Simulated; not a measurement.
# Cl6HfTe4Au, PBE: a self-consistent calculation at fixed positions

Program: an electronic-structure code (development build), plane waves with its own PAW datasets. The cell is a crystal's, with a point defect. It was generated, and needn't be a real material.

## Input

Lengths are in Å, energies in eV and positions fractional. Keys for the starting density, mixing and convergence are left out.

```yaml
crystal:
  lattice:
    - [6.758929, 0.010814, -0.04215]
    - [0.635701, 6.711651, -0.056891]
    - [1.897507, 1.929498, 7.833698]
  atoms:
    - { symbol: Cl, position: [0.127945, 0.644157, 0.109385] }
    - { symbol: Cl, position: [0.877863, 0.357355, 0.883134] }
    - { symbol: Hf, position: [0.00367, 0.994447, 0.012604] }
    - { symbol: Cl, position: [0.230223, 0.013259, 0.706993] }
    - { symbol: Cl, position: [0.781097, 0.958985, 0.303265] }
    - { symbol: Cl, position: [0.241071, 0.110593, 0.088361] }
    - { symbol: Cl, position: [0.736946, 0.858493, 0.917903] }
    - { symbol: Te, position: [0.510236, 0.421813, 0.289451] }
    - { symbol: Te, position: [0.49383, 0.574599, 0.708745] }
    - { symbol: Te, position: [0.285766, 0.689322, 0.453194] }
    - { symbol: Te, position: [0.74021, 0.325837, 0.55343] }
    - { symbol: Au, position: [0.383542, 0.82466, 0.071746] }
kpoints:
  mp_grid: { grid: [3, 3, 3], shift: [0.0, 0.0, 0.0] }
magnetization:
  spin_polarized: false
scf:
  occupations: { method: fermi_dirac }
  lower_state_search: "off"
hamiltonian:
  pseudopotentials: { kind: paw }
  xc: pbe
basis:
  ecutwfc: 420
```

## Result

- Free energy: -63273.2614 eV per cell, -5272.7718 eV per atom (its zero depends on the PAW datasets)
- Energy extrapolated to zero smearing: -63273.1928 eV per cell
- Valence electrons: 151
- k-points at the start of the run: 14
- Spin: not polarised

Electrons near each atom are the smooth valence density's integral over a sphere (radii in Å: Cl 1.28, Hf 1.40, Te 1.40, Au 1.40). The spheres may overlap, only waves up to 11 Å⁻¹ are summed, and the values aren't ionic charges.

| Atom | Electrons |
|---|---|
| Cl 1 | 6.52 |
| Cl 2 | 6.20 |
| Hf 3 | 24.23 |
| Cl 4 | 6.19 |
| Cl 5 | 6.21 |
| Cl 6 | 6.79 |
| Cl 7 | 6.30 |
| Te 8 | 14.04 |
| Te 9 | 14.08 |
| Te 10 | 14.07 |
| Te 11 | 14.02 |
| Au 12 | 18.40 |

Long-wave Fourier components of the smooth valence density, as its integral over the cell times exp(-iG·r), in electrons:

| h k l | d, Å | Re | Im |
|---|---|---|---|
| 0 0 1 | 7.860 | 21.4 | -8.75 |
| 1 0 0 | 6.582 | -10.8 | -11.3 |
| 0 1 0 | 6.530 | 7.49 | 18.0 |
| 0 1 1 | 5.712 | 49.5 | 7.71 |
| 1 0 1 | 5.656 | 15.7 | -7.28 |
| 1 1 1 | 4.784 | 10.4 | -14.9 |
| 1 1 0 | 4.740 | 65.3 | -19.0 |
| 1 0 -1 | 4.599 | 36.4 | -13.5 |
| 1 -1 0 | 4.538 | 7.97 | 3.95 |
| 0 1 -1 | 4.535 | 35.4 | 18.3 |
| 1 -1 -1 | 3.960 | 19.9 | 0.00 |
| 0 0 2 | 3.930 | 25.0 | -14.7 |
| 1 -1 1 | 3.900 | 17.9 | 5.21 |
| 0 1 2 | 3.774 | 31.1 | 2.37 |

This state isn't known to be the ground state.
